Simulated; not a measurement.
# SnAsLi, a composed functional: a self-consistent calculation at fixed positions

Program: an electronic-structure code (development build), plane waves with its own PAW datasets. The cell is a known structure type with other elements put in, at an estimated volume, with no exact symmetry. It was generated, and needn't be a real material.

## Input

Lengths are in Å, energies in eV and positions fractional. Keys for the starting density, mixing and convergence are left out.

```yaml
crystal:
  lattice:
    - [0.00660691, 3.11522903, 3.16759912]
    - [3.14326454, 0.01218074, 3.16202529]
    - [3.14352954, 3.10992119, 0.01191574]
  atoms:
    - { symbol: Sn, position: [0.935418, 0.957896, 0.078744] }
    - { symbol: As, position: [0.784383, 0.764271, 0.736706] }
    - { symbol: Li, position: [0.423871, 0.432699, 0.619242] }
kpoints:
  mp_grid: { grid: [5, 5, 5], shift: [0.5, 0.5, 0.5] }
magnetization:
  spin_polarized: false
scf:
  occupations: { method: fermi_dirac }
  lower_state_search: "off"
hamiltonian:
  pseudopotentials: { kind: paw }
  xc: { exchange: { rpbe: 0.25, pbe: 0.75 }, correlation: pbesol }
basis:
  ecutwfc: 420
```

## Result

- Free energy: -11104.3992 eV per cell, -3701.4664 eV per atom (its zero depends on the PAW datasets)
- Energy extrapolated to zero smearing: -11104.3859 eV per cell
- Valence electrons: 32
- k-points at the start of the run: 63
- Spin: not polarised

Electrons near each atom are the smooth valence density's integral over a sphere (radii in Å: Sn 1.40, As 1.40, Li 1.40). The spheres may overlap, only waves up to 11 Å⁻¹ are summed, and the values aren't ionic charges.

| Atom | Electrons |
|---|---|
| Sn 1 | 12.41 |
| As 2 | 14.34 |
| Li 3 | 2.89 |

Long-wave Fourier components of the smooth valence density, as its integral over the cell times exp(-iG·r), in electrons:

| h k l | d, Å | Re | Im |
|---|---|---|---|
| 1 1 1 | 3.632 | 4.74 | -9.67 |
| 1 0 0 | 3.622 | 9.28 | 13.7 |
| 0 0 1 | 3.613 | 5.82 | 8.21 |
| 0 1 0 | 3.613 | 8.24 | 12.8 |
| 1 1 0 | 3.159 | -2.11 | 9.93 |
| 0 1 1 | 3.140 | -0.39 | -2.46 |
| 1 0 1 | 3.106 | -0.10 | 0.13 |
| 1 2 1 | 2.229 | 14.3 | 0.97 |
| 1 0 -1 | 2.225 | 11.8 | 3.83 |
| 2 1 1 | 2.221 | 13.4 | 0.84 |
| 1 1 2 | 2.211 | 14.8 | -3.84 |
| 0 1 -1 | 2.209 | 12.7 | 4.16 |
| 1 -1 0 | 2.206 | 15.1 | -0.06 |
| 2 2 1 | 1.905 | 6.01 | 8.22 |

This state isn't known to be the ground state.
